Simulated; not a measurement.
# Ga2F2Cr2P2, revPBE: a self-consistent calculation at fixed positions

Program: an electronic-structure code (development build), plane waves with its own PAW datasets. The cell is a known structure type with other elements put in, at an estimated volume. It was generated, and needn't be a real material.

## Input

Lengths are in Å, energies in eV and positions fractional. Keys for the starting density, mixing and convergence are left out.

```yaml
crystal:
  lattice:
    - [3.69560804, 0.0, 0.0]
    - [0.0, 3.69560804, 0.0]
    - [0.0, 0.0, 8.26049926]
  atoms:
    - { symbol: Ga, position: [0.25, 0.25, 0.3424] }
    - { symbol: Ga, position: [0.75, 0.75, 0.6576] }
    - { symbol: F, position: [0.25, 0.75, 0.5] }
    - { symbol: F, position: [0.75, 0.25, 0.5] }
    - { symbol: Cr, position: [0.25, 0.75, 0.0] }
    - { symbol: Cr, position: [0.75, 0.25, 0.0] }
    - { symbol: P, position: [0.75, 0.75, 0.1642] }
    - { symbol: P, position: [0.25, 0.25, 0.8358] }
kpoints:
  mp_grid: { grid: [5, 5, 2], shift: [0.5, 0.5, 0.5] }
magnetization:
  spin_polarized: false
scf:
  occupations: { method: fermi_dirac }
  lower_state_search: "off"
hamiltonian:
  pseudopotentials: { kind: paw }
  xc: revpbe
basis:
  ecutwfc: 420
```

## Result

- Free energy: -17470.9203 eV per cell, -2183.8650 eV per atom (its zero depends on the PAW datasets)
- Energy extrapolated to zero smearing: -17470.7636 eV per cell
- Valence electrons: 78
- k-points at the start of the run: 6
- Spin: not polarised

Electrons near each atom are the smooth valence density's integral over a sphere (radii in Å: Ga 1.40, F 0.96, Cr 1.40, P 1.39). The spheres may overlap, only waves up to 11 Å⁻¹ are summed, and the values aren't ionic charges.

| Atom | Electrons |
|---|---|
| Ga 1 | 11.73 |
| Ga 2 | 11.73 |
| F 3 | 6.69 |
| F 4 | 6.69 |
| Cr 5 | 13.94 |
| Cr 6 | 13.94 |
| P 7 | 4.98 |
| P 8 | 4.98 |

Long-wave Fourier components of the smooth valence density, as its integral over the cell times exp(-iG·r), in electrons:

| h k l | d, Å | Re | Im |
|---|---|---|---|
| 0 0 1 | 8.261 | 3.93 | 0.00 |
| 0 0 2 | 4.130 | 23.4 | 0.00 |
| 0 1 1 | 3.373 | -12.2 | 0.00 |
| 0 1 -1 | 3.373 | 12.2 | 0.00 |
| 1 0 1 | 3.373 | -12.2 | 0.00 |
| 1 0 -1 | 3.373 | 12.2 | 0.00 |
| 0 1 2 | 2.754 | 18.3 | 0.00 |
| 0 1 -2 | 2.754 | -18.3 | 0.00 |
| 1 0 2 | 2.754 | 18.3 | 0.00 |
| 1 0 -2 | 2.754 | -18.3 | 0.00 |
| 0 0 3 | 2.753 | 21.4 | 0.00 |
| 1 1 0 | 2.613 | 7.80 | 0.00 |
| 1 -1 0 | 2.613 | -7.80 | 0.00 |
| 1 1 1 | 2.491 | 14.3 | 0.00 |

This state isn't known to be the ground state.
